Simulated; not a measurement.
# W2Al2B2KSe2Sn, r2SCAN: a self-consistent calculation at fixed positions

Program: an electronic-structure code (development build), plane waves with its own PAW datasets. The cell is a stack of two films. It was generated, and needn't be a real material.

## Input

Lengths are in Å, energies in eV and positions fractional. Keys for the starting density, mixing and convergence are left out.

```yaml
crystal:
  lattice:
    - [9.887231, 0.040336, 0.12112]
    - [0.014119, 3.381111, 0.117659]
    - [0.071902, 0.199552, 6.054843]
  atoms:
    - { symbol: W, position: [0.378036, 0.13877, 0.210127], spin: 1.0 }
    - { symbol: W, position: [0.996803, 0.650939, 0.15613], spin: 1.0 }
    - { symbol: Al, position: [0.578831, 0.669909, 0.180199], spin: 0.0 }
    - { symbol: Al, position: [0.809336, 0.229376, 0.148594], spin: 0.0 }
    - { symbol: B, position: [0.223256, 0.644643, 0.14039], spin: 0.0 }
    - { symbol: B, position: [0.16333, 0.212397, 0.198997], spin: 0.0 }
    - { symbol: K, position: [0.227792, 0.060416, 0.829707], spin: 0.0 }
    - { symbol: Se, position: [0.472872, 0.493083, 0.55559], spin: 0.0 }
    - { symbol: Se, position: [0.894113, 0.005801, 0.550005], spin: 0.0 }
    - { symbol: Sn, position: [0.730179, 0.468682, 0.799309], spin: 0.0 }
kpoints:
  mp_grid: { grid: [2, 5, 3], shift: [0.5, 0.0, 0.5] }
magnetization:
  spin_polarized: true
scf:
  occupations: { method: gaussian, width: 0.0344 }
hamiltonian:
  pseudopotentials: { kind: paw }
  xc: r2scan
basis:
  ecutwfc: 500
```

## Result

- Free energy: -40718.1898 eV per cell, -4071.8190 eV per atom (its zero depends on the PAW datasets)
- Energy extrapolated to zero smearing: -40718.1880 eV per cell
- Valence electrons: 95
- k-points at the start of the run: 15
- Spin: collinear
- Total spin moment of the cell: about 2.3 μB

Electrons near each atom are the smooth valence density's integral over a sphere (radii in Å: W 1.40, Al 1.40, B 1.15, K 1.40, Se 1.40, Sn 1.40). The spheres may overlap, only waves up to 11 Å⁻¹ are summed, and the values aren't ionic charges. The spin moments are the program's own, from other spheres that don't overlap.

| Atom | Electrons | Spin moment, μB |
|---|---|---|
| W 1 | 12.52 | 0.52 |
| W 2 | 12.44 | 0.55 |
| Al 3 | 2.20 | -0.01 |
| Al 4 | 2.56 | 0.01 |
| B 5 | 3.21 | -0.02 |
| B 6 | 3.20 | -0.02 |
| K 7 | 8.12 | 0.02 |
| Se 8 | 15.04 | 0.03 |
| Se 9 | 15.00 | 0.00 |
| Sn 10 | 12.30 | 0.00 |

Long-wave Fourier components of the smooth valence density, as its integral over the cell times exp(-iG·r), in electrons:

| h k l | d, Å | Re | Im |
|---|---|---|---|
| 1 0 0 | 9.885 | 0.73 | 1.30 |
| 0 0 1 | 6.043 | -5.97 | -1.61 |
| 1 0 1 | 5.211 | -8.22 | -12.3 |
| 1 0 -1 | 5.102 | 22.2 | -4.53 |
| 2 0 0 | 4.942 | 6.51 | 21.5 |
| 2 0 1 | 3.871 | -10.4 | -30.2 |
| 2 0 -1 | 3.782 | -21.2 | -0.55 |
| 0 1 0 | 3.375 | -4.04 | -4.90 |
| 3 0 0 | 3.295 | -3.53 | -2.15 |
| 1 1 0 | 3.201 | 9.68 | 2.08 |
| 1 -1 0 | 3.187 | 18.0 | -16.7 |
| 0 1 1 | 3.035 | 0.30 | -2.77 |
| 0 0 2 | 3.022 | -3.09 | -18.3 |
| 3 0 1 | 2.922 | 15.1 | -16.5 |

This state isn't known to be the ground state.
